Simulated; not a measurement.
# BeLi5Sn4, PBE: a self-consistent calculation at fixed positions

Program: an electronic-structure code (development build), plane waves with its own PAW datasets. The cell is a known structure type with other elements put in, at an estimated volume. It was generated, and needn't be a real material.

## Input

Lengths are in Å, energies in eV and positions fractional. Keys for the starting density, mixing and convergence are left out.

```yaml
crystal:
  lattice:
    - [4.651337, 0.0, 0.0]
    - [-2.325669, 4.028177, 0.0]
    - [-2.325669, 1.342726, 10.44164]
  atoms:
    - { symbol: Be, position: [0.499, 0.501, 0.497] }
    - { symbol: Li, position: [0.591, 0.409, 0.773] }
    - { symbol: Li, position: [0.939, 0.061, 0.817] }
    - { symbol: Sn, position: [0.7673, 0.2327, 0.3019] }
    - { symbol: Sn, position: [0.6785, 0.3215, 0.0355] }
    - { symbol: Li, position: [0.855, 0.145, 0.565] }
    - { symbol: Sn, position: [0.2213, 0.7787, 0.6639] }
    - { symbol: Li, position: [0.06, 0.94, 0.18] }
    - { symbol: Sn, position: [0.3137, 0.6863, 0.9411] }
    - { symbol: Li, position: [0.138, 0.862, 0.414] }
kpoints:
  mp_grid: { grid: [5, 5, 2], shift: [0.0, 0.0, 0.5] }
magnetization:
  spin_polarized: false
scf:
  occupations: { method: cold, width: 0.0246 }
  lower_state_search: "off"
hamiltonian:
  pseudopotentials: { kind: paw }
  xc: pbe
basis:
  ecutwfc: 420
```

## Result

- Free energy: -25212.9474 eV per cell, -2521.2947 eV per atom (its zero depends on the PAW datasets)
- Energy extrapolated to zero smearing: -25212.9474 eV per cell
- Valence electrons: 73
- k-points at the start of the run: 15
- Spin: not polarised

Electrons near each atom are the smooth valence density's integral over a sphere (radii in Å: Be 1.31, Li 1.40, Sn 1.40). The spheres may overlap, only waves up to 11 Å⁻¹ are summed, and the values aren't ionic charges.

| Atom | Electrons |
|---|---|
| Be 1 | 1.25 |
| Li 2 | 2.76 |
| Li 3 | 2.68 |
| Sn 4 | 12.23 |
| Sn 5 | 12.38 |
| Li 6 | 2.78 |
| Sn 7 | 12.30 |
| Li 8 | 2.60 |
| Sn 9 | 12.34 |
| Li 10 | 2.81 |

Long-wave Fourier components of the smooth valence density, as its integral over the cell times exp(-iG·r), in electrons:

| h k l | d, Å | Re | Im |
|---|---|---|---|
| 0 0 1 | 10.442 | 10.1 | 3.10 |
| 0 0 2 | 5.221 | 2.84 | 0.68 |
| 0 1 0 | 3.995 | -1.44 | -1.10 |
| 1 0 0 | 3.995 | -1.44 | 1.10 |
| 1 -1 -1 | 3.995 | -1.42 | -1.11 |
| 1 -1 0 | 3.901 | -28.0 | -3.93 |
| 0 1 1 | 3.901 | -28.0 | -3.93 |
| 1 0 -1 | 3.901 | -28.0 | 3.93 |
| 0 1 -1 | 3.582 | 8.97 | -0.22 |
| 1 -1 -2 | 3.582 | 9.00 | -0.22 |
| 1 0 1 | 3.582 | 8.97 | 0.22 |
| 0 0 3 | 3.481 | 22.2 | 6.11 |
| 0 1 2 | 3.388 | -4.51 | 0.62 |
| 1 -1 1 | 3.388 | -4.53 | 0.62 |

This state isn't known to be the ground state.
